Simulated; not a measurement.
# Rb2Au2Se2, BLYP: a self-consistent calculation at fixed positions

Program: an electronic-structure code (development build), plane waves with its own PAW datasets. The cell is a known structure type with other elements put in, then strained and with its atoms displaced. It was generated, and needn't be a real material.

## Input

Lengths are in Å, energies in eV and positions fractional. Keys for the starting density, mixing and convergence are left out.

```yaml
crystal:
  lattice:
    - [3.422507, 4.166413, -0.007362]
    - [3.428284, -4.171136, -0.008717]
    - [0.015975, -0.001101, -6.78079]
  atoms:
    - { symbol: Rb, position: [0.37698, 0.634878, 0.751459] }
    - { symbol: Rb, position: [0.625628, 0.379366, 0.247745] }
    - { symbol: Au, position: [0.99188, 0.984383, 0.992974] }
    - { symbol: Au, position: [0.003522, 0.999847, 0.503774] }
    - { symbol: Se, position: [0.785678, 0.198192, 0.7503] }
    - { symbol: Se, position: [0.201782, 0.803579, 0.254027] }
kpoints:
  mp_grid: { grid: [4, 4, 3], shift: [0.5, 0.5, 0.0] }
magnetization:
  spin_polarized: false
scf:
  occupations: { method: gaussian, width: 0.0675 }
  lower_state_search: "off"
hamiltonian:
  pseudopotentials: { kind: paw }
  xc: blyp
basis:
  ecutwfc: 420
```

## Result

- Free energy: -43876.6155 eV per cell, -7312.7693 eV per atom (its zero depends on the PAW datasets)
- Energy extrapolated to zero smearing: -43876.6155 eV per cell
- Valence electrons: 88
- k-points at the start of the run: 24
- Spin: not polarised

Electrons near each atom are the smooth valence density's integral over a sphere (radii in Å: Rb 1.40, Au 1.40, Se 1.40). The spheres may overlap, only waves up to 11 Å⁻¹ are summed, and the values aren't ionic charges.

| Atom | Electrons |
|---|---|
| Rb 1 | 7.46 |
| Rb 2 | 7.45 |
| Au 3 | 17.93 |
| Au 4 | 17.95 |
| Se 5 | 15.22 |
| Se 6 | 15.25 |

Long-wave Fourier components of the smooth valence density, as the integral over the cell of the density times exp(-iG·r), in electrons:

| h k l | d, Å | Re | Im |
|---|---|---|---|
| 0 0 1 | 6.781 | -0.18 | 1.17 |
| 0 1 0 | 5.297 | 32.0 | 1.96 |
| 1 0 0 | 5.290 | 30.1 | 0.83 |
| 0 1 1 | 4.182 | 15.9 | 2.30 |
| 1 0 1 | 4.178 | -17.1 | 1.38 |
| 1 -1 0 | 4.169 | 7.48 | -2.00 |
| 0 1 -1 | 4.166 | -16.4 | -0.15 |
| 1 0 -1 | 4.164 | 16.7 | 1.49 |
| 1 -1 -1 | 3.552 | 23.6 | -0.07 |
| 1 -1 1 | 3.551 | -23.2 | -0.24 |
| 1 1 0 | 3.425 | 58.7 | 1.94 |
| 0 0 2 | 3.390 | -7.47 | 1.13 |
| 1 1 1 | 3.063 | -1.66 | 2.75 |
| 1 1 -1 | 3.052 | 1.08 | 1.27 |

This state isn't known to be the ground state.
